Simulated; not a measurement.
# Bi2Cd2La2Se4, PBE: a self-consistent calculation at fixed positions

Program: an electronic-structure code (development build), plane waves with its own PAW datasets. The cell is a known structure type with other elements put in, then strained and with its atoms displaced. It was generated, and needn't be a real material.

## Input

Lengths are in Å, energies in eV and positions fractional. Keys for the starting density, mixing and convergence are left out.

```yaml
crystal:
  lattice:
    - [0.02269, 4.141433, -0.009543]
    - [6.608874, -2.033751, -0.011887]
    - [0.176612, 0.024049, -10.074695]
  atoms:
    - { symbol: Bi, position: [0.301229, 0.583788, 0.306729] }
    - { symbol: Bi, position: [0.70244, 0.433052, 0.691409] }
    - { symbol: Cd, position: [0.014021, 0.002843, 0.503667] }
    - { symbol: Cd, position: [0.999283, 0.006418, 0.004082] }
    - { symbol: La, position: [0.362053, 0.723041, 0.920487] }
    - { symbol: La, position: [0.645461, 0.270318, 0.082627] }
    - { symbol: Se, position: [0.912141, 0.838117, 0.260107] }
    - { symbol: Se, position: [0.060042, 0.156354, 0.756067] }
    - { symbol: Se, position: [0.350708, 0.715384, 0.561397] }
    - { symbol: Se, position: [0.658063, 0.285603, 0.4389] }
kpoints:
  mp_grid: { grid: [5, 3, 2], shift: [0.0, 0.5, 0.0] }
magnetization:
  spin_polarized: false
scf:
  occupations: { method: fermi_dirac }
  lower_state_search: "off"
hamiltonian:
  pseudopotentials: { kind: paw }
  xc: pbe
basis:
  ecutwfc: 420
```

## Result

- Free energy: -75679.1365 eV per cell, -7567.9136 eV per atom (its zero depends on the PAW datasets)
- Energy extrapolated to zero smearing: -75679.0012 eV per cell
- Valence electrons: 156
- k-points at the start of the run: 16
- Spin: not polarised

Electrons near each atom are the smooth valence density's integral over a sphere (radii in Å: Bi 1.40, Cd 1.40, La 1.40, Se 1.40). The spheres may overlap, only waves up to 11 Å⁻¹ are summed, and the values aren't ionic charges.

| Atom | Electrons |
|---|---|
| Bi 1 | 12.83 |
| Bi 2 | 12.77 |
| Cd 3 | 18.66 |
| Cd 4 | 19.13 |
| La 5 | 8.22 |
| La 6 | 8.26 |
| Se 7 | 15.05 |
| Se 8 | 15.00 |
| Se 9 | 15.01 |
| Se 10 | 14.99 |

Long-wave Fourier components of the smooth valence density, as its integral over the cell times exp(-iG·r), in electrons:

| h k l | d, Å | Re | Im |
|---|---|---|---|
| 0 0 1 | 10.074 | -21.6 | -0.23 |
| 0 1 0 | 6.619 | 20.5 | 0.36 |
| 0 1 1 | 5.583 | 27.3 | -2.15 |
| 0 1 -1 | 5.481 | -4.87 | -1.68 |
| 0 0 2 | 5.037 | 17.1 | 0.73 |
| 0 1 2 | 4.048 | 27.1 | -1.67 |
| 0 1 -2 | 3.970 | 25.6 | -1.80 |
| 1 0 0 | 3.965 | 25.9 | 1.33 |
| 1 -1 0 | 3.940 | 24.7 | 1.75 |
| 1 0 1 | 3.702 | 14.5 | 1.31 |
| 1 0 -1 | 3.676 | 3.43 | -0.42 |
| 1 -1 -1 | 3.671 | 15.3 | 2.23 |
| 1 -1 1 | 3.667 | 4.58 | 2.64 |
| 0 0 3 | 3.358 | 7.58 | -0.04 |

This state isn't known to be the ground state.
